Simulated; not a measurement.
# Y2Si2O7, PBE: a self-consistent calculation at fixed positions

Program: an electronic-structure code (development build), plane waves with its own PAW datasets. The cell is disordered. It was generated, and needn't be a real material.

## Input

Lengths are in Å, energies in eV and positions fractional. Keys for the starting density, mixing and convergence are left out.

```yaml
crystal:
  lattice:
    - [4.822513, -0.282751, 0.915606]
    - [-0.997212, 5.206582, -0.57949]
    - [0.679563, -0.313428, 6.59968]
  atoms:
    - { symbol: "Y", position: [0.216623, 0.081864, 0.678955] }
    - { symbol: "Y", position: [0.5681, 0.978482, 0.084585] }
    - { symbol: Si, position: [0.947261, 0.854487, 0.316974] }
    - { symbol: Si, position: [0.914194, 0.536035, 0.797777] }
    - { symbol: O, position: [0.801965, 0.501392, 0.472824] }
    - { symbol: O, position: [0.48315, 0.568284, 0.795531] }
    - { symbol: O, position: [0.268144, 0.343441, 0.340821] }
    - { symbol: O, position: [0.799939, 0.174048, 0.52893] }
    - { symbol: O, position: [0.552384, 0.729911, 0.555033] }
    - { symbol: O, position: [0.700017, 0.490714, 0.207455] }
    - { symbol: O, position: [0.275693, 0.436581, 0.079769] }
kpoints:
  mp_grid: { grid: [4, 4, 3], shift: [0.5, 0.5, 0.0] }
magnetization:
  spin_polarized: false
scf:
  occupations: { method: fermi_dirac }
  lower_state_search: "off"
hamiltonian:
  pseudopotentials: { kind: paw }
  xc: pbe
basis:
  ecutwfc: 420
```

## Result

- Free energy: -12923.7445 eV per cell, -1174.8859 eV per atom (its zero depends on the PAW datasets)
- Energy extrapolated to zero smearing: -12923.6154 eV per cell
- Valence electrons: 72
- k-points at the start of the run: 24
- Spin: not polarised

Electrons near each atom are the smooth valence density's integral over a sphere (radii in Å: Y 1.40, Si 1.40, O 0.95). The spheres may overlap, only waves up to 11 Å⁻¹ are summed, and the values aren't ionic charges.

| Atom | Electrons |
|---|---|
| Y 1 | 8.67 |
| Y 2 | 8.65 |
| Si 3 | 3.20 |
| Si 4 | 2.87 |
| O 5 | 5.36 |
| O 6 | 5.43 |
| O 7 | 5.30 |
| O 8 | 5.44 |
| O 9 | 5.41 |
| O 10 | 5.37 |
| O 11 | 5.29 |

Long-wave Fourier components of the smooth valence density, as the integral over the cell of the density times exp(-iG·r), in electrons:

| h k l | d, Å | Re | Im |
|---|---|---|---|
| 0 0 1 | 6.324 | -7.88 | -1.94 |
| 0 1 0 | 5.120 | -8.01 | -4.38 |
| 1 0 0 | 4.590 | -11.1 | 3.18 |
| 1 0 1 | 4.270 | -2.06 | -5.61 |
| 0 1 -1 | 4.204 | 3.42 | -2.68 |
| 1 -1 0 | 3.873 | 8.74 | 4.03 |
| 1 -1 1 | 3.849 | -2.84 | 6.53 |
| 0 1 1 | 3.788 | -3.13 | 7.71 |
| 1 0 -1 | 3.332 | -9.85 | -5.88 |
| 0 0 2 | 3.162 | 2.28 | -10.2 |
| 1 1 0 | 3.093 | -3.73 | -8.98 |
| 1 0 2 | 2.985 | 0.89 | 14.2 |
| 1 -1 -1 | 2.938 | -1.26 | 0.50 |
| 1 -1 2 | 2.907 | -8.11 | 13.2 |

This state isn't known to be the ground state.
